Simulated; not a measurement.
# Cu2La2Se2O2, r2SCAN +U: a self-consistent calculation at fixed positions

Program: an electronic-structure code (development build), plane waves with its own PAW datasets. The cell is strained, with displaced atoms. It was generated, and needn't be a real material.

## Input

Lengths are in Å, energies in eV and positions fractional. Keys for the starting density, mixing and convergence are left out.

```yaml
crystal:
  lattice:
    - [3.957505, -0.04769, 0.047445]
    - [-0.04769, 3.997612, 0.07887]
    - [0.102628, 0.170601, 8.876583]
  atoms:
    - { symbol: Cu, position: [0.204115, 0.768894, 0.487886] }
    - { symbol: Cu, position: [0.75756, 0.234353, 0.51371] }
    - { symbol: La, position: [0.271889, 0.255407, 0.137614] }
    - { symbol: La, position: [0.746829, 0.756511, 0.859255] }
    - { symbol: Se, position: [0.28029, 0.23711, 0.670872] }
    - { symbol: Se, position: [0.74929, 0.766602, 0.33883] }
    - { symbol: O, position: [0.262532, 0.744383, 0.002396] }
    - { symbol: O, position: [0.758364, 0.258505, 0.993251] }
kpoints:
  mp_grid: { grid: [5, 5, 2], shift: [0.0, 0.0, 0.0] }
magnetization:
  spin_polarized: true
scf:
  occupations: { method: fermi_dirac, width: 0.1112 }
hamiltonian:
  pseudopotentials: { kind: paw }
  xc: r2scan
  hubbard:
    projectors: all-electron-ortho-atomic
    sites: [{ species: Cu, l: d, u_eff: 6.99 }]
basis:
  ecutwfc: 500
```

## Result

- Free energy: -37896.5474 eV per cell, -4737.0684 eV per atom (its zero depends on the PAW datasets)
- Energy extrapolated to zero smearing: -37896.5474 eV per cell
- Valence electrons: 104
- k-points at the start of the run: 26
- Spin: collinear, with every site's spin moment under 0.01 μB

Electrons near each atom are the smooth valence density's integral over a sphere (radii in Å: Cu 1.40, La 1.40, Se 1.40, O 0.95). The spheres may overlap, only waves up to 11 Å⁻¹ are summed, and the values aren't ionic charges.

| Atom | Electrons |
|---|---|
| Cu 1 | 18.73 |
| Cu 2 | 18.72 |
| La 3 | 8.30 |
| La 4 | 8.33 |
| Se 5 | 15.28 |
| Se 6 | 15.32 |
| O 7 | 5.78 |
| O 8 | 5.78 |

Long-wave Fourier components of the smooth valence density, as its integral over the cell times exp(-iG·r), in electrons:

| h k l | d, Å | Re | Im |
|---|---|---|---|
| 0 0 1 | 8.870 | -27.9 | 0.95 |
| 0 0 2 | 4.435 | 28.3 | 0.73 |
| 0 1 0 | 3.994 | 5.48 | -0.06 |
| 1 0 0 | 3.956 | 1.86 | 0.95 |
| 0 1 1 | 3.697 | 10.7 | -0.59 |
| 1 0 1 | 3.646 | 5.24 | -3.20 |
| 0 1 -1 | 3.590 | -20.7 | -0.74 |
| 1 0 -1 | 3.581 | -14.8 | 0.38 |
| 0 1 2 | 3.028 | -29.6 | 1.62 |
| 1 0 2 | 2.988 | -16.6 | 4.11 |
| 0 0 3 | 2.957 | -4.48 | -1.40 |
| 1 0 -2 | 2.917 | 27.8 | -1.24 |
| 0 1 -2 | 2.912 | 31.9 | 0.46 |
| 1 -1 0 | 2.846 | -8.15 | -4.94 |

This state isn't known to be the ground state.
